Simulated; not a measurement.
# Li2S2, PBE: a self-consistent calculation at fixed positions

Program: an electronic-structure code (development build), plane waves with its own PAW datasets. The cell is a slab in vacuum. It was generated, and needn't be a real material.

## Input

Lengths are in Å, energies in eV and positions fractional. Keys for the starting density, mixing and convergence are left out.

```yaml
crystal:
  lattice:
    - [3.497178, 0.0, 0.0]
    - [-0.02922, -3.47559, 0.0]
    - [0.0, 0.0, 19.52751862]
  atoms:
    - { symbol: Li, position: [0.735076, 0.754076, 0.43711007] }
    - { symbol: Li, position: [0.186706, 0.186292, 0.56471684] }
    - { symbol: S, position: [0.262417, 0.228292, 0.43528316] }
    - { symbol: S, position: [0.784181, 0.76326, 0.55634145] }
kpoints:
  mp_grid: { grid: [5, 5, 1], shift: [0.5, 0.0, 0.0] }
magnetization:
  spin_polarized: false
scf:
  occupations: { method: fermi_dirac, width: 0.0259 }
  lower_state_search: "off"
hamiltonian:
  pseudopotentials: { kind: paw }
  xc: pbe
efield:
  axis: 3
  dipole_correction: true
  amplitude: 0.204
basis:
  ecutwfc: 420
```

## Result

- Free energy: -2214.8345 eV per cell, -553.7086 eV per atom (its zero depends on the PAW datasets)
- Energy extrapolated to zero smearing: -2214.8260 eV per cell
- Valence electrons: 18
- k-points at the start of the run: 13
- Spin: not polarised

Electrons near each atom are the smooth valence density's integral over a sphere (radii in Å: Li 1.40, S 1.32). The spheres may overlap, only waves up to 11 Å⁻¹ are summed, and the values aren't ionic charges.

| Atom | Electrons |
|---|---|
| Li 1 | 3.02 |
| Li 2 | 3.15 |
| S 3 | 5.08 |
| S 4 | 5.16 |

Long-wave Fourier components of the smooth valence density, as its integral over the cell times exp(-iG·r), in electrons:

| h k l | d, Å | Re | Im |
|---|---|---|---|
| 0 0 1 | 19.527 | -16.4 | -0.28 |
| 0 0 2 | 9.764 | 12.0 | 0.40 |
| 0 0 3 | 6.509 | -6.12 | -0.30 |
| 0 0 4 | 4.882 | 0.37 | 0.02 |
| 0 0 5 | 3.905 | 4.07 | 0.29 |
| 1 0 0 | 3.497 | 1.07 | 0.12 |
| 0 1 0 | 3.476 | 1.59 | 0.22 |
| 1 0 1 | 3.442 | -1.92 | 0.55 |
| 1 0 -1 | 3.442 | -0.04 | -0.91 |
| 0 1 1 | 3.422 | -2.35 | -0.06 |
| 0 1 -1 | 3.422 | -0.53 | -0.47 |
| 1 0 2 | 3.292 | 2.26 | -0.97 |
| 1 0 -2 | 3.292 | -0.79 | 1.63 |
| 0 1 2 | 3.274 | 2.52 | 0.00 |

This state isn't known to be the ground state.
